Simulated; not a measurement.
# Pt4Sr2Hg8, a composed functional: a self-consistent calculation at fixed positions

Program: an electronic-structure code (development build), plane waves with its own PAW datasets. The cell is a known structure type with other elements put in, at an estimated volume. It was generated, and needn't be a real material.

## Input

Lengths are in Å, energies in eV and positions fractional. Keys for the starting density, mixing and convergence are left out.

```yaml
crystal:
  lattice:
    - [8.325654, 0.0, 0.0]
    - [0.0, 8.325654, 0.0]
    - [0.0, 0.0, 4.531036]
  atoms:
    - { symbol: Pt, position: [0.27937, 0.27937, 0.0] }
    - { symbol: Pt, position: [0.22063, 0.77937, 0.5] }
    - { symbol: Pt, position: [0.72063, 0.72063, 0.0] }
    - { symbol: Pt, position: [0.77937, 0.22063, 0.5] }
    - { symbol: Sr, position: [0.0, 0.0, 0.0] }
    - { symbol: Sr, position: [0.5, 0.5, 0.5] }
    - { symbol: Hg, position: [0.84397, 0.40724, 0.0] }
    - { symbol: Hg, position: [0.09276, 0.34397, 0.5] }
    - { symbol: Hg, position: [0.15603, 0.59276, 0.0] }
    - { symbol: Hg, position: [0.90724, 0.65603, 0.5] }
    - { symbol: Hg, position: [0.34397, 0.09276, 0.5] }
    - { symbol: Hg, position: [0.59276, 0.15603, 0.0] }
    - { symbol: Hg, position: [0.65603, 0.90724, 0.5] }
    - { symbol: Hg, position: [0.40724, 0.84397, 0.0] }
kpoints:
  mp_grid: { grid: [2, 2, 4], shift: [0.5, 0.5, 0.0] }
magnetization:
  spin_polarized: false
scf:
  occupations: { method: fermi_dirac, width: 0.0312 }
  lower_state_search: "off"
hamiltonian:
  pseudopotentials: { kind: paw }
  xc: { exchange: r2scan, correlation: pbesol }
basis:
  ecutwfc: 500
```

## Result

- Free energy: -168067.0365 eV per cell, -12004.7883 eV per atom (its zero depends on the PAW datasets)
- Energy extrapolated to zero smearing: -168067.0213 eV per cell
- Valence electrons: 252
- k-points at the start of the run: 3
- Spin: not polarised

Electrons near each atom are the smooth valence density's integral over a sphere (radii in Å: Pt 1.40, Sr 1.40, Hg 1.40). The spheres may overlap, only waves up to 11 Å⁻¹ are summed, and the values aren't ionic charges.

| Atom | Electrons |
|---|---|
| Pt 1 | 17.02 |
| Pt 2 | 17.02 |
| Pt 3 | 17.02 |
| Pt 4 | 17.02 |
| Sr 5 | 7.97 |
| Sr 6 | 7.97 |
| Hg 7 | 18.67 |
| Hg 8 | 18.67 |
| Hg 9 | 18.67 |
| Hg 10 | 18.67 |
| Hg 11 | 18.67 |
| Hg 12 | 18.67 |
| Hg 13 | 18.67 |
| Hg 14 | 18.67 |

Long-wave Fourier components of the smooth valence density, as its integral over the cell times exp(-iG·r), in electrons:

| h k l | d, Å | Re | Im |
|---|---|---|---|
| 1 1 0 | 5.887 | -47.4 | 0.00 |
| 1 -1 0 | 5.887 | -47.4 | 0.00 |
| 0 2 0 | 4.163 | -38.2 | 0.00 |
| 2 0 0 | 4.163 | -38.2 | 0.00 |
| 0 1 1 | 3.980 | -14.6 | 0.00 |
| 0 1 -1 | 3.980 | -14.6 | 0.00 |
| 1 0 1 | 3.980 | -14.6 | 0.00 |
| 1 0 -1 | 3.980 | -14.6 | 0.00 |
| 1 2 0 | 3.723 | 3.59 | 0.00 |
| 1 -2 0 | 3.723 | -3.59 | 0.00 |
| 2 1 0 | 3.723 | 3.59 | 0.00 |
| 2 -1 0 | 3.723 | -3.59 | 0.00 |
| 1 1 1 | 3.591 | 3.24 | 0.00 |
| 1 1 -1 | 3.591 | 3.24 | 0.00 |

This state isn't known to be the ground state.
